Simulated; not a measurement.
# Al2P4Hg, r2SCAN: a self-consistent calculation at fixed positions

Program: an electronic-structure code (development build), plane waves with its own PAW datasets. The cell is a known structure type with other elements put in, then strained and with its atoms displaced. It was generated, and needn't be a real material.

## Input

Lengths are in Å, energies in eV and positions fractional. Keys for the starting density, mixing and convergence are left out.

```yaml
crystal:
  lattice:
    - [-0.018285, 5.351783, -0.133886]
    - [5.208062, -0.018285, 0.053566]
    - [2.540868, 2.801772, -5.523772]
  atoms:
    - { symbol: Al, position: [0.71531, 0.228337, 0.51993] }
    - { symbol: P, position: [0.369504, 0.338499, 0.748279] }
    - { symbol: P, position: [0.603448, 0.125311, 0.277735] }
    - { symbol: P, position: [0.85183, 0.808322, 0.795232] }
    - { symbol: P, position: [0.136307, 0.654982, 0.2693] }
    - { symbol: Hg, position: [0.968093, 0.999833, 0.017256] }
    - { symbol: Al, position: [0.523468, 0.489, 0.985403] }
kpoints:
  mp_grid: { grid: [4, 4, 4], shift: [0.0, 0.5, 0.0] }
magnetization:
  spin_polarized: false
scf:
  occupations: { method: fermi_dirac }
  lower_state_search: "off"
hamiltonian:
  pseudopotentials: { kind: paw }
  xc: r2scan
basis:
  ecutwfc: 500
```

## Result

- Free energy: -17941.0944 eV per cell, -2563.0135 eV per atom (its zero depends on the PAW datasets)
- Energy extrapolated to zero smearing: -17941.0325 eV per cell
- Valence electrons: 46
- k-points at the start of the run: 32
- Spin: not polarised

Electrons near each atom are the smooth valence density's integral over a sphere (radii in Å: Al 1.40, P 1.39, Hg 1.40). The spheres may overlap, only waves up to 11 Å⁻¹ are summed, and the values aren't ionic charges.

| Atom | Electrons |
|---|---|
| Al 1 | 2.53 |
| P 2 | 4.81 |
| P 3 | 4.74 |
| P 4 | 4.71 |
| P 5 | 4.27 |
| Hg 6 | 19.10 |
| Al 7 | 2.63 |

Long-wave Fourier components of the smooth valence density, as its integral over the cell times exp(-iG·r), in electrons:

| h k l | d, Å | Re | Im |
|---|---|---|---|
| 0 0 1 | 5.478 | 16.9 | -1.47 |
| 1 0 1 | 4.902 | 15.1 | 0.91 |
| 0 1 0 | 4.740 | 14.8 | -0.88 |
| 1 0 0 | 4.714 | 13.2 | 4.66 |
| 0 1 1 | 4.667 | 15.0 | -0.60 |
| 1 -1 0 | 3.742 | 14.2 | 0.65 |
| 1 1 1 | 3.719 | 14.3 | -1.44 |
| 1 -1 1 | 3.163 | 15.7 | 8.76 |
| 1 1 2 | 3.106 | 13.1 | -7.43 |
| 1 0 2 | 3.088 | 11.9 | 1.08 |
| 1 1 0 | 3.048 | 12.1 | 9.52 |
| 1 -1 -1 | 3.022 | 13.5 | -3.23 |
| 0 1 -1 | 3.018 | 11.8 | 3.05 |
| 0 1 2 | 2.962 | 10.8 | -2.66 |

This state isn't known to be the ground state.
